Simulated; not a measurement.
# CH4, BLYP: a self-consistent calculation at fixed positions

Program: an electronic-structure code (development build), plane waves with its own PAW datasets. The system is an isolated atom, molecule or cluster in a periodic box.

## Input

Lengths are in Å, energies in eV and positions fractional. Keys for the starting density, mixing and convergence are left out.

```yaml
crystal:
  lattice:
    - [9.460582, 0.0, 0.0]
    - [0.0, 9.194127, 0.0]
    - [0.0, 0.0, 9.325356]
  atoms:
    - { symbol: C, position: [0.4897382, 0.47272727, 0.489750303] }
    - { symbol: H, position: [0.593936474, 0.437713575, 0.454229755] }
    - { symbol: H, position: [0.462541648, 0.423336259, 0.588048209] }
    - { symbol: H, position: [0.406063526, 0.417831636, 0.411951791] }
    - { symbol: H, position: [0.467306094, 0.582168364, 0.495129205] }
kpoints:
  mp_grid: { grid: [1, 1, 1], shift: [0.0, 0.0, 0.0] }
magnetization:
  spin_polarized: false
scf:
  occupations: { method: fermi_dirac }
  lower_state_search: "off"
hamiltonian:
  pseudopotentials: { kind: paw }
  xc: blyp
basis:
  ecutwfc: 420
```

## Result

- Free energy: -316.4693 eV per cell, -63.2939 eV per atom (its zero depends on the PAW datasets)
- Energy extrapolated to zero smearing: -316.4693 eV per cell
- Valence electrons: 8
- k-points at the start of the run: 1
- Spin: not polarised

Electrons near each atom are the smooth valence density's integral over a sphere (radii in Å: C 1.06, H 0.66). The spheres may overlap, only waves up to 11 Å⁻¹ are summed, and the values aren't ionic charges.

| Atom | Electrons |
|---|---|
| C 1 | 4.60 |
| H 2 | 0.87 |
| H 3 | 0.92 |
| H 4 | 0.77 |
| H 5 | 0.95 |

Long-wave Fourier components of the smooth valence density, as its integral over the cell times exp(-iG·r), in electrons:

| h k l | d, Å | Re | Im |
|---|---|---|---|
| 1 0 0 | 9.461 | -7.25 | -0.66 |
| 0 0 1 | 9.325 | -7.27 | -0.55 |
| 0 1 0 | 9.194 | -7.12 | -1.44 |
| 1 0 1 | 6.641 | 6.56 | 0.96 |
| 1 0 -1 | 6.641 | 6.65 | 0.12 |
| 1 1 0 | 6.593 | 6.36 | 1.80 |
| 1 -1 0 | 6.593 | 6.58 | -0.70 |
| 0 1 1 | 6.547 | 6.36 | 1.72 |
| 0 1 -1 | 6.547 | 6.63 | 0.75 |
| 1 1 1 | 5.384 | -5.73 | -1.87 |
| 1 1 -1 | 5.384 | -5.96 | -1.18 |
| 1 -1 1 | 5.384 | -6.04 | 0.22 |
| 1 -1 -1 | 5.384 | -5.93 | 1.01 |
| 2 0 0 | 4.730 | 5.41 | 1.11 |

This state isn't known to be the ground state.
